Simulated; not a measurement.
# AuCd2Ag, r2SCAN: a self-consistent calculation at fixed positions

Program: an electronic-structure code (development build), plane waves with its own PAW datasets. The cell is a crystal's, with a point defect. It was generated, and needn't be a real material.

## Input

Lengths are in Å, energies in eV and positions fractional. Keys for the starting density, mixing and convergence are left out.

```yaml
crystal:
  lattice:
    - [0.151864, 3.190764, 3.282839]
    - [3.413917, -0.037577, 3.47228]
    - [3.316326, 3.282613, 0.060015]
  atoms:
    - { symbol: Au, position: [0.015869, 0.980271, 0.992614] }
    - { symbol: Cd, position: [0.256982, 0.242516, 0.247317] }
    - { symbol: Cd, position: [0.73502, 0.779748, 0.716502] }
    - { symbol: Ag, position: [0.52696, 0.478673, 0.485002] }
kpoints:
  mp_grid: { grid: [5, 5, 5], shift: [0.5, 0.5, 0.5] }
magnetization:
  spin_polarized: false
scf:
  occupations: { method: fermi_dirac, width: 0.0114 }
  lower_state_search: "off"
hamiltonian:
  pseudopotentials: { kind: paw }
  xc: r2scan
basis:
  ecutwfc: 500
```

## Result

- Free energy: -37304.1537 eV per cell, -9326.0384 eV per atom (its zero depends on the PAW datasets)
- Energy extrapolated to zero smearing: -37304.1534 eV per cell
- Valence electrons: 78
- k-points at the start of the run: 63
- Spin: not polarised

Electrons near each atom are the smooth valence density's integral over a sphere (radii in Å: Au 1.40, Cd 1.40, Ag 1.40). The spheres may overlap, only waves up to 11 Å⁻¹ are summed, and the values aren't ionic charges.

| Atom | Electrons |
|---|---|
| Au 1 | 17.96 |
| Cd 2 | 18.86 |
| Cd 3 | 18.89 |
| Ag 4 | 18.15 |

Long-wave Fourier components of the smooth valence density, as the integral over the cell of the density times exp(-iG·r), in electrons:

| h k l | d, Å | Re | Im |
|---|---|---|---|
| 0 1 0 | 3.927 | 3.07 | -0.48 |
| 1 1 1 | 3.869 | 0.90 | 0.24 |
| 0 0 1 | 3.780 | -3.52 | -1.06 |
| 1 0 0 | 3.641 | -2.60 | 1.00 |
| 1 1 0 | 3.338 | -2.33 | 1.12 |
| 0 1 1 | 3.282 | -2.91 | 3.96 |
| 1 0 1 | 3.253 | -1.81 | -5.57 |
| 1 2 1 | 2.434 | 42.3 | 3.81 |
| 0 1 -1 | 2.378 | 40.8 | -2.86 |
| 1 1 2 | 2.332 | 40.1 | 6.50 |
| 1 -1 0 | 2.289 | 38.9 | -2.87 |
| 2 1 1 | 2.284 | 39.6 | 0.66 |
| 1 0 -1 | 2.257 | 38.8 | -5.64 |
| 1 2 0 | 2.068 | -4.51 | 0.60 |

This state isn't known to be the ground state.
